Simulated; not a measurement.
# Al2F6, BLYP: a self-consistent calculation at fixed positions

Program: an electronic-structure code (development build), plane waves with its own PAW datasets. The cell is strained, with displaced atoms. It was generated, and needn't be a real material.

## Input

Lengths are in Å, energies in eV and positions fractional. Keys for the starting density, mixing and convergence are left out.

```yaml
crystal:
  lattice:
    - [2.418908, -4.392961, -0.026257]
    - [0.034167, 2.8804, -4.058371]
    - [2.664333, 4.404521, -0.00831]
  atoms:
    - { symbol: Al, position: [0.242319, 0.74598, 0.720162] }
    - { symbol: Al, position: [0.748909, 0.217292, 0.304405] }
    - { symbol: F, position: [0.434641, 0.975931, 0.004044] }
    - { symbol: F, position: [0.002878, 0.439872, 0.983875] }
    - { symbol: F, position: [0.591122, 0.591827, 0.990205] }
    - { symbol: F, position: [0.058833, 0.495951, 0.501276] }
    - { symbol: F, position: [0.500277, 0.070519, 0.494948] }
    - { symbol: F, position: [0.938399, 0.923206, 0.508144] }
kpoints:
  mp_grid: { grid: [5, 5, 4], shift: [0.0, 0.5, 0.5] }
magnetization:
  spin_polarized: false
scf:
  occupations: { method: cold, width: 0.135 }
  lower_state_search: "off"
hamiltonian:
  pseudopotentials: { kind: paw }
  xc: blyp
basis:
  ecutwfc: 420
```

## Result

- Free energy: -5957.5753 eV per cell, -744.6969 eV per atom (its zero depends on the PAW datasets)
- Energy extrapolated to zero smearing: -5957.5753 eV per cell
- Valence electrons: 48
- k-points at the start of the run: 50
- Spin: not polarised

Electrons near each atom are the smooth valence density's integral over a sphere (radii in Å: Al 1.40, F 0.96). The spheres may overlap, only waves up to 11 Å⁻¹ are summed, and the values aren't ionic charges.

| Atom | Electrons |
|---|---|
| Al 1 | 4.94 |
| Al 2 | 4.65 |
| F 3 | 6.78 |
| F 4 | 6.78 |
| F 5 | 6.78 |
| F 6 | 6.87 |
| F 7 | 6.89 |
| F 8 | 6.87 |

Long-wave Fourier components of the smooth valence density, as the integral over the cell of the density times exp(-iG·r), in electrons:

| h k l | d, Å | Re | Im |
|---|---|---|---|
| 0 0 1 | 4.203 | -0.33 | 1.10 |
| 1 -1 -1 | 4.117 | 0.23 | 1.30 |
| 1 0 0 | 4.096 | 0.66 | 0.87 |
| 0 1 0 | 4.064 | 0.17 | 2.14 |
| 1 0 -1 | 3.592 | -10.6 | -0.50 |
| 0 1 1 | 3.579 | -10.7 | 0.87 |
| 1 -1 0 | 3.532 | -11.4 | 0.11 |
| 1 -1 -2 | 2.573 | -8.04 | 0.82 |
| 1 0 1 | 2.541 | -8.12 | 1.29 |
| 0 1 -1 | 2.530 | -7.41 | 2.50 |
| 2 -1 -1 | 2.507 | -9.86 | 1.54 |
| 1 1 0 | 2.499 | -12.4 | -1.21 |
| 1 -2 -1 | 2.488 | -11.3 | 1.23 |
| 1 0 -2 | 2.189 | 0.70 | 0.77 |

This state isn't known to be the ground state.
